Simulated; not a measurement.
# YbMn2Sb2, r2SCAN: a self-consistent calculation at fixed positions

Program: an electronic-structure code (development build), plane waves with its own PAW datasets. The cell matches entry 1525187 of the Crystallography Open Database, at 0.981 times its volume per atom.

## Input

Lengths are in Å, energies in eV and positions fractional. Keys for the starting density, mixing and convergence are left out.

```yaml
crystal:
  lattice:
    - [4.493224, 0.0, 0.0]
    - [-2.246612, 3.891249, 0.0]
    - [0.0, 0.0, 7.391662]
  atoms:
    - { symbol: Yb, position: [0.0, 0.0, 0.0] }
    - { symbol: Mn, position: [0.3333, 0.6667, 0.62] }
    - { symbol: Mn, position: [0.6667, 0.3333, 0.38] }
    - { symbol: Sb, position: [0.3333, 0.6667, 0.26] }
    - { symbol: Sb, position: [0.6667, 0.3333, 0.74] }
kpoints:
  mp_grid: { grid: [5, 5, 3], shift: [0.0, 0.0, 0.0] }
magnetization:
  spin_polarized: false
scf:
  occupations: { method: fermi_dirac }
  lower_state_search: standard
hamiltonian:
  pseudopotentials: { kind: paw }
  xc: r2scan
basis:
  ecutwfc: 500
```

## Result

- Free energy: -34609.9306 eV per cell, -6921.9861 eV per atom (its zero depends on the PAW datasets)
- Energy extrapolated to zero smearing: -34609.7385 eV per cell
- Valence electrons: 84
- k-points at the start of the run: 24
- Spin: not polarised

Electrons near each atom are the smooth valence density's integral over a sphere (radii in Å: Yb 1.40, Mn 1.40, Sb 1.40). The spheres may overlap, only waves up to 11 Å⁻¹ are summed, and the values aren't ionic charges.

| Atom | Electrons |
|---|---|
| Yb 1 | 21.93 |
| Mn 2 | 14.18 |
| Mn 3 | 14.18 |
| Sb 4 | 13.24 |
| Sb 5 | 13.24 |

Long-wave Fourier components of the smooth valence density, as its integral over the cell times exp(-iG·r), in electrons:

| h k l | d, Å | Re | Im |
|---|---|---|---|
| 1 0 0 | 3.891 | -3.92 | 0.00 |
| 0 1 0 | 3.891 | -3.92 | 0.00 |
| 1 -1 0 | 3.891 | -3.95 | 0.00 |
| 0 0 2 | 3.696 | -0.90 | 0.00 |
| 1 0 1 | 3.443 | 22.6 | 0.00 |
| 1 0 -1 | 3.443 | 30.2 | 0.00 |
| 0 1 1 | 3.443 | 30.2 | 0.00 |
| 0 1 -1 | 3.443 | 22.6 | 0.00 |
| 1 -1 1 | 3.443 | 30.2 | 0.00 |
| 1 -1 -1 | 3.443 | 22.7 | 0.00 |
| 0 1 2 | 2.680 | 37.5 | 0.00 |
| 0 1 -2 | 2.680 | 7.86 | 0.00 |
| 1 0 2 | 2.680 | 7.86 | 0.00 |
| 1 0 -2 | 2.680 | 37.5 | 0.00 |

This state isn't known to be the ground state.
